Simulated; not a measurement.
# SrTiO3S2F2Pr2, r2SCAN: a self-consistent calculation at fixed positions

Program: an electronic-structure code (development build), plane waves with its own PAW datasets. The cell is a stack of two films. It was generated, and needn't be a real material.

## Input

Lengths are in Å, energies in eV and positions fractional. Keys for the starting density, mixing and convergence are left out.

```yaml
crystal:
  lattice:
    - [3.788756, -0.04003, -0.008674]
    - [0.04003, -3.863188, -0.059669]
    - [-0.026526, 0.182482, 11.895729]
  atoms:
    - { symbol: Sr, position: [0.420468, 0.980884, 0.085506] }
    - { symbol: Ti, position: [0.926466, 0.483761, 0.249342] }
    - { symbol: O, position: [0.91945, 0.48362, 0.084067] }
    - { symbol: O, position: [0.908874, 0.990408, 0.243804] }
    - { symbol: O, position: [0.420715, 0.473394, 0.245308] }
    - { symbol: S, position: [0.730633, 0.694866, 0.474721] }
    - { symbol: S, position: [0.222291, 0.196169, 0.870318] }
    - { symbol: F, position: [0.710348, 0.193605, 0.673958] }
    - { symbol: F, position: [0.203615, 0.680355, 0.674212] }
    - { symbol: Pr, position: [0.717731, 0.697327, 0.795328] }
    - { symbol: Pr, position: [0.201159, 0.1886, 0.538057] }
kpoints:
  mp_grid: { grid: [5, 5, 2], shift: [0.5, 0.5, 0.0] }
magnetization:
  spin_polarized: false
scf:
  occupations: { method: fermi_dirac }
  lower_state_search: standard
hamiltonian:
  pseudopotentials: { kind: paw }
  xc: r2scan
basis:
  ecutwfc: 500
```

## Result

- Free energy: -25110.9958 eV per cell, -2282.8178 eV per atom (its zero depends on the PAW datasets)
- Energy extrapolated to zero smearing: -25110.6480 eV per cell
- Valence electrons: 92
- k-points at the start of the run: 26
- Spin: not polarised

Electrons near each atom are the smooth valence density's integral over a sphere (radii in Å: Sr 1.40, Ti 1.40, O 0.95, S 1.32, F 0.96, Pr 1.40). The spheres may overlap, only waves up to 11 Å⁻¹ are summed, and the values aren't ionic charges.

| Atom | Electrons |
|---|---|
| Sr 1 | 8.07 |
| Ti 2 | 11.95 |
| O 3 | 5.65 |
| O 4 | 5.75 |
| O 5 | 5.77 |
| S 6 | 5.49 |
| S 7 | 5.50 |
| F 8 | 6.79 |
| F 9 | 6.79 |
| Pr 10 | 10.40 |
| Pr 11 | 10.38 |

Long-wave Fourier components of the smooth valence density, as its integral over the cell times exp(-iG·r), in electrons:

| h k l | d, Å | Re | Im |
|---|---|---|---|
| 0 0 1 | 11.891 | -2.76 | -1.18 |
| 0 0 2 | 5.946 | -17.8 | -16.3 |
| 0 0 3 | 3.964 | -7.50 | 6.64 |
| 0 1 0 | 3.861 | -7.60 | -1.32 |
| 1 0 0 | 3.788 | 7.76 | 3.96 |
| 0 1 -1 | 3.706 | 2.50 | -3.99 |
| 0 1 1 | 3.640 | -3.47 | 9.46 |
| 1 0 -1 | 3.614 | -3.89 | 9.12 |
| 1 0 1 | 3.605 | -0.23 | -4.52 |
| 0 1 -2 | 3.285 | 14.4 | -4.40 |
| 1 0 -2 | 3.201 | -0.57 | -9.55 |
| 0 1 2 | 3.194 | 6.44 | -6.87 |
| 1 0 2 | 3.189 | -8.04 | -12.0 |
| 0 0 4 | 2.973 | 12.8 | -4.78 |

This state isn't known to be the ground state.
